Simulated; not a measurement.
# Pt2Ce2, r2SCAN: a self-consistent calculation at fixed positions

Program: an electronic-structure code (development build), plane waves with its own PAW datasets. The cell is strained, with displaced atoms. It was generated, and needn't be a real material.

## Input

Lengths are in Å, energies in eV and positions fractional. Keys for the starting density, mixing and convergence are left out.

```yaml
crystal:
  lattice:
    - [3.786357, 0.030061, 0.028537]
    - [1.85121, -5.457303, 0.064792]
    - [-0.033181, 0.042077, -4.449939]
  atoms:
    - { symbol: Pt, position: [0.287462, 0.167008, 0.733931] }
    - { symbol: Pt, position: [0.54515, 0.804426, 0.250307] }
    - { symbol: Ce, position: [0.091292, 0.735349, 0.787931] }
    - { symbol: Ce, position: [0.901986, 0.263152, 0.241522] }
kpoints:
  mp_grid: { grid: [5, 4, 4], shift: [0.5, 0.5, 0.5] }
magnetization:
  spin_polarized: false
scf:
  occupations: { method: cold, width: 0.1484 }
  lower_state_search: standard
hamiltonian:
  pseudopotentials: { kind: paw }
  xc: r2scan
basis:
  ecutwfc: 500
```

## Result

- Free energy: -38256.6834 eV per cell, -9564.1708 eV per atom (its zero depends on the PAW datasets)
- Energy extrapolated to zero smearing: -38256.6736 eV per cell
- Valence electrons: 60
- k-points at the start of the run: 40
- Spin: not polarised

Electrons near each atom are the smooth valence density's integral over a sphere (radii in Å: Pt 1.40, Ce 1.40). The spheres may overlap, only waves up to 11 Å⁻¹ are summed, and the values aren't ionic charges.

| Atom | Electrons |
|---|---|
| Pt 1 | 17.24 |
| Pt 2 | 17.14 |
| Ce 3 | 9.42 |
| Ce 4 | 9.52 |

Long-wave Fourier components of the smooth valence density, as its integral over the cell times exp(-iG·r), in electrons:

| h k l | d, Å | Re | Im |
|---|---|---|---|
| 0 1 0 | 5.471 | 11.3 | 1.16 |
| 0 0 1 | 4.449 | 0.72 | -0.28 |
| 1 0 0 | 3.595 | -5.15 | -8.55 |
| 1 1 0 | 3.560 | -13.7 | -13.6 |
| 0 1 -1 | 3.484 | -11.9 | 0.17 |
| 0 1 1 | 3.420 | 10.4 | 4.02 |
| 1 1 -1 | 2.808 | 13.8 | 4.97 |
| 1 0 -1 | 2.808 | -16.0 | -6.86 |
| 1 0 1 | 2.785 | 18.2 | 8.02 |
| 1 1 1 | 2.752 | -10.4 | -3.00 |
| 0 2 0 | 2.736 | -20.3 | -2.40 |
| 1 -1 0 | 2.648 | 2.02 | 2.99 |
| 1 2 0 | 2.606 | -7.74 | -1.40 |
| 0 2 -1 | 2.350 | -13.4 | -1.63 |

This state isn't known to be the ground state.
